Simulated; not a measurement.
# In3Pt2, r2SCAN: a self-consistent calculation at fixed positions

Program: an electronic-structure code (development build), plane waves with its own PAW datasets. The cell is a known structure type with other elements put in, then strained and with its atoms displaced. It was generated, and needn't be a real material.

## Input

Lengths are in Å, energies in eV and positions fractional. Keys for the starting density, mixing and convergence are left out.

```yaml
crystal:
  lattice:
    - [2.201629, 3.989784, -0.235775]
    - [-2.340982, 4.07024, -0.087864]
    - [-0.178525, -0.225527, 5.416661]
  atoms:
    - { symbol: In, position: [0.964877, 0.072297, 0.971448] }
    - { symbol: In, position: [0.333473, 0.284974, 0.609601] }
    - { symbol: In, position: [0.648044, 0.627563, 0.372391] }
    - { symbol: Pt, position: [0.322052, 0.350487, 0.145663] }
    - { symbol: Pt, position: [0.713974, 0.597729, 0.878114] }
kpoints:
  mp_grid: { grid: [5, 5, 4], shift: [0.0, 0.5, 0.0] }
magnetization:
  spin_polarized: false
scf:
  occupations: { method: cold, width: 0.0307 }
  lower_state_search: "off"
hamiltonian:
  pseudopotentials: { kind: paw }
  xc: r2scan
basis:
  ecutwfc: 500
```

## Result

- Free energy: -41909.0791 eV per cell, -8381.8158 eV per atom (its zero depends on the PAW datasets)
- Energy extrapolated to zero smearing: -41909.0792 eV per cell
- Valence electrons: 75
- k-points at the start of the run: 51
- Spin: not polarised

Electrons near each atom are the smooth valence density's integral over a sphere (radii in Å: In 1.40, Pt 1.40). The spheres may overlap, only waves up to 11 Å⁻¹ are summed, and the values aren't ionic charges.

| Atom | Electrons |
|---|---|
| In 1 | 11.99 |
| In 2 | 11.59 |
| In 3 | 11.61 |
| Pt 4 | 17.20 |
| Pt 5 | 17.40 |

Long-wave Fourier components of the smooth valence density, as its integral over the cell times exp(-iG·r), in electrons:

| h k l | d, Å | Re | Im |
|---|---|---|---|
| 0 0 1 | 5.394 | 15.2 | -0.53 |
| 1 1 0 | 4.018 | -10.7 | -5.58 |
| 0 1 0 | 4.016 | -19.2 | -9.61 |
| 1 0 0 | 3.884 | -9.94 | 2.44 |
| 1 1 -1 | 3.359 | -0.25 | -1.95 |
| 1 0 -1 | 3.310 | 17.0 | -0.11 |
| 0 1 1 | 3.250 | -1.08 | 0.68 |
| 0 1 -1 | 3.193 | 3.62 | -5.28 |
| 1 1 1 | 3.100 | 13.1 | -2.12 |
| 1 0 1 | 3.014 | 1.69 | 8.47 |
| 0 0 2 | 2.697 | 5.31 | 2.90 |
| 1 2 0 | 2.346 | 29.0 | 6.31 |
| 1 1 -2 | 2.331 | -19.1 | -8.39 |
| 1 0 -2 | 2.325 | 30.6 | -0.74 |

This state isn't known to be the ground state.
